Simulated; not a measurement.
# Pb2Ag2Li4, a composed functional: a self-consistent calculation at fixed positions

Program: an electronic-structure code (development build), plane waves with its own PAW datasets. The cell is a crystal's, with a point defect. It was generated, and needn't be a real material.

## Input

Lengths are in Å, energies in eV and positions fractional. Keys for the starting density, mixing and convergence are left out.

```yaml
crystal:
  lattice:
    - [-3.318054, 0.016286, 3.276992]
    - [3.319023, 0.087327, 3.277961]
    - [0.071041, 6.846019, 0.103613]
  atoms:
    - { symbol: Pb, position: [0.081623, 0.541345, 0.734093] }
    - { symbol: Ag, position: [0.50997, 0.984728, 0.237938] }
    - { symbol: Li, position: [0.964401, 0.439404, 0.255591] }
    - { symbol: Li, position: [0.487392, 0.057761, 0.76336] }
    - { symbol: Pb, position: [0.916906, 0.027465, 0.978428] }
    - { symbol: Ag, position: [0.478989, 0.525239, 0.501518] }
    - { symbol: Li, position: [0.910823, 0.954051, 0.439499] }
    - { symbol: Li, position: [0.452293, 0.468186, 0.970603] }
kpoints:
  mp_grid: { grid: [4, 4, 3], shift: [0.0, 0.5, 0.0] }
magnetization:
  spin_polarized: false
scf:
  occupations: { method: cold, width: 0.2823 }
  lower_state_search: "off"
hamiltonian:
  pseudopotentials: { kind: paw }
  xc: { exchange: r2scan, correlation: pbesol }
basis:
  ecutwfc: 500
```

## Result

- Free energy: -39917.6777 eV per cell, -4989.7097 eV per atom (its zero depends on the PAW datasets)
- Energy extrapolated to zero smearing: -39917.6794 eV per cell
- Valence electrons: 78
- k-points at the start of the run: 24
- Spin: not polarised

Electrons near each atom are the smooth valence density's integral over a sphere (radii in Å: Pb 1.40, Ag 1.40, Li 1.40). The spheres may overlap, only waves up to 11 Å⁻¹ are summed, and the values aren't ionic charges.

| Atom | Electrons |
|---|---|
| Pb 1 | 12.29 |
| Ag 2 | 18.16 |
| Li 3 | 2.60 |
| Li 4 | 2.79 |
| Pb 5 | 12.26 |
| Ag 6 | 18.21 |
| Li 7 | 2.77 |
| Li 8 | 2.81 |

Long-wave Fourier components of the smooth valence density, as the integral over the cell of the density times exp(-iG·r), in electrons:

| h k l | d, Å | Re | Im |
|---|---|---|---|
| 0 0 1 | 6.842 | -5.01 | -3.99 |
| 1 0 0 | 4.663 | -13.7 | -0.12 |
| 0 1 0 | 4.662 | 0.33 | 3.44 |
| 0 1 1 | 3.921 | 21.8 | -25.1 |
| 1 0 1 | 3.866 | 23.0 | 24.0 |
| 1 0 -1 | 3.841 | 10.8 | -13.2 |
| 0 1 -1 | 3.788 | 22.4 | 14.5 |
| 0 0 2 | 3.421 | -0.65 | 0.87 |
| 1 -1 0 | 3.318 | -1.92 | 13.6 |
| 1 1 0 | 3.276 | 1.36 | 9.64 |
| 1 -1 -1 | 3.010 | -7.16 | -5.11 |
| 1 1 1 | 2.991 | -12.8 | 9.87 |
| 1 -1 1 | 2.961 | -5.79 | 6.66 |
| 1 1 -1 | 2.920 | 1.41 | -5.83 |

This state isn't known to be the ground state.
